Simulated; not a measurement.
# O8Mn2W2, PBE: a self-consistent calculation at fixed positions

Program: an electronic-structure code (development build), plane waves with its own PAW datasets. The cell matches entry 8103833 of the Crystallography Open Database, at 0.998 times its volume per atom.

## Input

Lengths are in Å, energies in eV and positions fractional. Keys for the starting density, mixing and convergence are left out.

```yaml
crystal:
  lattice:
    - [4.816357, 0.0, 0.0]
    - [0.0, 5.755647, 0.0]
    - [0.076272, 0.0, 4.965654]
  atoms:
    - { symbol: O, position: [0.2528, 0.3776, 0.108] }
    - { symbol: O, position: [0.7472, 0.3776, 0.392] }
    - { symbol: O, position: [0.7472, 0.6224, 0.892] }
    - { symbol: O, position: [0.2528, 0.6224, 0.608] }
    - { symbol: O, position: [0.21, 0.0987, 0.5568] }
    - { symbol: O, position: [0.79, 0.0987, 0.9432] }
    - { symbol: O, position: [0.79, 0.9013, 0.4432] }
    - { symbol: O, position: [0.21, 0.9013, 0.0568] }
    - { symbol: Mn, position: [0.5, 0.6804, 0.25] }
    - { symbol: Mn, position: [0.5, 0.3196, 0.75] }
    - { symbol: W, position: [0.0, 0.1815, 0.25] }
    - { symbol: W, position: [0.0, 0.8185, 0.75] }
kpoints:
  mp_grid: { grid: [4, 3, 4], shift: [0.0, 0.5, 0.5] }
magnetization:
  spin_polarized: false
scf:
  occupations: { method: fermi_dirac }
  lower_state_search: "off"
hamiltonian:
  pseudopotentials: { kind: paw }
  xc: pbe
basis:
  ecutwfc: 420
```

## Result

- Free energy: -33105.4453 eV per cell, -2758.7871 eV per atom (its zero depends on the PAW datasets)
- Energy extrapolated to zero smearing: -33105.1976 eV per cell
- Valence electrons: 106
- k-points at the start of the run: 16
- Spin: not polarised

Electrons near each atom are the smooth valence density's integral over a sphere (radii in Å: O 0.95, Mn 1.40, W 1.40). The spheres may overlap, only waves up to 11 Å⁻¹ are summed, and the values aren't ionic charges.

| Atom | Electrons |
|---|---|
| O 1 | 5.75 |
| O 2 | 5.75 |
| O 3 | 5.75 |
| O 4 | 5.75 |
| O 5 | 5.77 |
| O 6 | 5.77 |
| O 7 | 5.77 |
| O 8 | 5.77 |
| Mn 9 | 14.23 |
| Mn 10 | 14.23 |
| W 11 | 13.67 |
| W 12 | 13.67 |

Long-wave Fourier components of the smooth valence density, as its integral over the cell times exp(-iG·r), in electrons:

| h k l | d, Å | Re | Im |
|---|---|---|---|
| 0 1 0 | 5.756 | 0.32 | 0.00 |
| 1 0 0 | 4.816 | 0.34 | 0.00 |
| 0 1 1 | 3.760 | 0.33 | 0.00 |
| 0 1 -1 | 3.760 | -0.33 | 0.00 |
| 1 1 0 | 3.693 | 21.1 | 0.00 |
| 1 -1 0 | 3.693 | 21.1 | 0.00 |
| 1 1 1 | 2.980 | -30.6 | 0.00 |
| 1 -1 1 | 2.980 | 30.6 | 0.00 |
| 1 1 -1 | 2.947 | 29.9 | 0.00 |
| 1 -1 -1 | 2.947 | -29.9 | 0.00 |
| 0 2 0 | 2.878 | -15.7 | 0.00 |
| 0 2 1 | 2.490 | -7.83 | 0.00 |
| 0 2 -1 | 2.490 | 7.83 | 0.00 |
| 0 0 2 | 2.483 | -14.6 | 0.00 |

This state isn't known to be the ground state.
